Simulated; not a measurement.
# PbTiO3, a composed functional: a self-consistent calculation at fixed positions

Program: an electronic-structure code (development build), plane waves with its own PAW datasets. The cell matches entry 2107525 of the Crystallography Open Database, at 0.963 times its volume per atom.

## Input

Lengths are in Å, energies in eV and positions fractional. Keys for the starting density, mixing and convergence are left out.

```yaml
crystal:
  lattice:
    - [3.88513246, 0.0, 0.0]
    - [0.0, 3.88513246, 0.0]
    - [0.0, 0.0, 4.01786634]
  atoms:
    - { symbol: Pb, position: [0.0, 0.0, 0.0], spin: 0.0 }
    - { symbol: Ti, position: [0.5, 0.5, 0.5284], spin: 1.0 }
    - { symbol: O, position: [0.5, 0.5, 0.084], spin: 0.0 }
    - { symbol: O, position: [0.5, 0.0, 0.582], spin: 0.0 }
    - { symbol: O, position: [0.0, 0.5, 0.582], spin: 0.0 }
kpoints:
  mp_grid: { grid: [3, 3, 3], shift: [0, 0, 0] }
magnetization:
  spin_polarized: true
scf:
  occupations: { method: gaussian, width: 0.0742 }
hamiltonian:
  pseudopotentials: { kind: paw }
  xc: { exchange: pbesol, correlation: pbesol, exx: { coeff: 0.442 } }
basis:
  ecutwfc: 420
```

## Result

The hybrid ran on the mesh above. Its free energy and density were then corrected to a 5×5×5 mesh, by adding the change that a PBEsol run showed between the two meshes.

- Free energy: -16013.4886 eV per cell, -3202.6977 eV per atom (its zero depends on the PAW datasets)
- Valence electrons: 44
- k-points at the start of the run: 6
- Spin: collinear, with every site's spin moment under 0.01 μB

Electrons near each atom are the smooth valence density's integral over a sphere (radii in Å: Pb 1.40, Ti 1.40, O 0.95). The spheres may overlap, only waves up to 11 Å⁻¹ are summed, and the values aren't ionic charges.

| Atom | Electrons |
|---|---|
| Pb 1 | 11.78 |
| Ti 2 | 12.03 |
| O 3 | 5.78 |
| O 4 | 5.79 |
| O 5 | 5.79 |

Long-wave Fourier components of the smooth valence density, as its integral over the cell times exp(-iG·r), in electrons:

| h k l | d, Å | Re | Im |
|---|---|---|---|
| 0 0 1 | 4.018 | -3.54 | 3.95 |
| 0 1 0 | 3.885 | -4.27 | 0.00 |
| 1 0 0 | 3.885 | -4.27 | 0.00 |
| 0 1 1 | 2.793 | 9.72 | 1.00 |
| 0 1 -1 | 2.793 | 9.72 | -1.00 |
| 1 0 1 | 2.793 | 9.72 | 1.00 |
| 1 0 -1 | 2.793 | 9.72 | -1.00 |
| 1 1 0 | 2.747 | 9.04 | 0.00 |
| 1 -1 0 | 2.747 | 9.04 | 0.00 |
| 1 1 1 | 2.268 | 9.26 | -4.43 |
| 1 1 -1 | 2.268 | 9.26 | 4.43 |
| 1 -1 1 | 2.268 | 9.26 | -4.43 |
| 1 -1 -1 | 2.268 | 9.26 | 4.43 |
| 0 0 2 | 2.009 | 13.4 | -9.65 |

This state isn't known to be the ground state.
